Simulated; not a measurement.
# ThPd2Ge2, PBE: a self-consistent calculation at fixed positions

Program: an electronic-structure code (development build), plane waves with its own PAW datasets. The cell matches entry 1539345 of the Crystallography Open Database, at 0.986 times its volume per atom.

## Input

Lengths are in Å, energies in eV and positions fractional. Keys for the starting density, mixing and convergence are left out.

```yaml
crystal:
  lattice:
    - [0.0, 4.274182, 0.0]
    - [4.274182, 0.0, 0.0]
    - [2.137091, 2.137091, -5.027513]
  atoms:
    - { symbol: Th, position: [0.0, 0.0, 0.0] }
    - { symbol: Pd, position: [0.75, 0.25, 0.5] }
    - { symbol: Pd, position: [0.25, 0.75, 0.5] }
    - { symbol: Ge, position: [0.375, 0.375, 0.25] }
    - { symbol: Ge, position: [0.625, 0.625, 0.75] }
kpoints:
  mp_grid: { grid: [5, 5, 4], shift: [0.5, 0.5, 0.5] }
magnetization:
  spin_polarized: false
scf:
  occupations: { method: gaussian, width: 0.1597 }
  lower_state_search: "off"
hamiltonian:
  pseudopotentials: { kind: paw }
  xc: pbe
basis:
  ecutwfc: 420
```

## Result

- Free energy: -35773.2672 eV per cell, -7154.6534 eV per atom (its zero depends on the PAW datasets)
- Energy extrapolated to zero smearing: -35773.2564 eV per cell
- Valence electrons: 76
- k-points at the start of the run: 30
- Spin: not polarised

Electrons near each atom are the smooth valence density's integral over a sphere (radii in Å: Th 1.40, Pd 1.40, Ge 1.40). The spheres may overlap, only waves up to 11 Å⁻¹ are summed, and the values aren't ionic charges.

| Atom | Electrons |
|---|---|
| Th 1 | 8.47 |
| Pd 2 | 17.62 |
| Pd 3 | 17.62 |
| Ge 4 | 13.36 |
| Ge 5 | 13.36 |

Long-wave Fourier components of the smooth valence density, as its integral over the cell times exp(-iG·r), in electrons:

| h k l | d, Å | Re | Im |
|---|---|---|---|
| 0 0 1 | 5.027 | -22.8 | 0.00 |
| 0 1 0 | 3.933 | -9.73 | 0.00 |
| 0 1 1 | 3.933 | -9.73 | 0.00 |
| 1 0 0 | 3.933 | -9.73 | 0.00 |
| 1 0 1 | 3.933 | -9.73 | 0.00 |
| 1 1 1 | 3.022 | -0.28 | 0.00 |
| 1 -1 0 | 3.022 | -0.29 | 0.00 |
| 0 1 2 | 2.638 | 15.4 | 0.00 |
| 0 1 -1 | 2.638 | 15.4 | 0.00 |
| 1 0 2 | 2.638 | 15.4 | 0.00 |
| 1 0 -1 | 2.638 | 15.4 | 0.00 |
| 1 1 0 | 2.590 | 23.0 | 0.00 |
| 1 1 2 | 2.590 | 23.1 | 0.00 |
| 1 -1 1 | 2.590 | 23.1 | 0.00 |

This state isn't known to be the ground state.
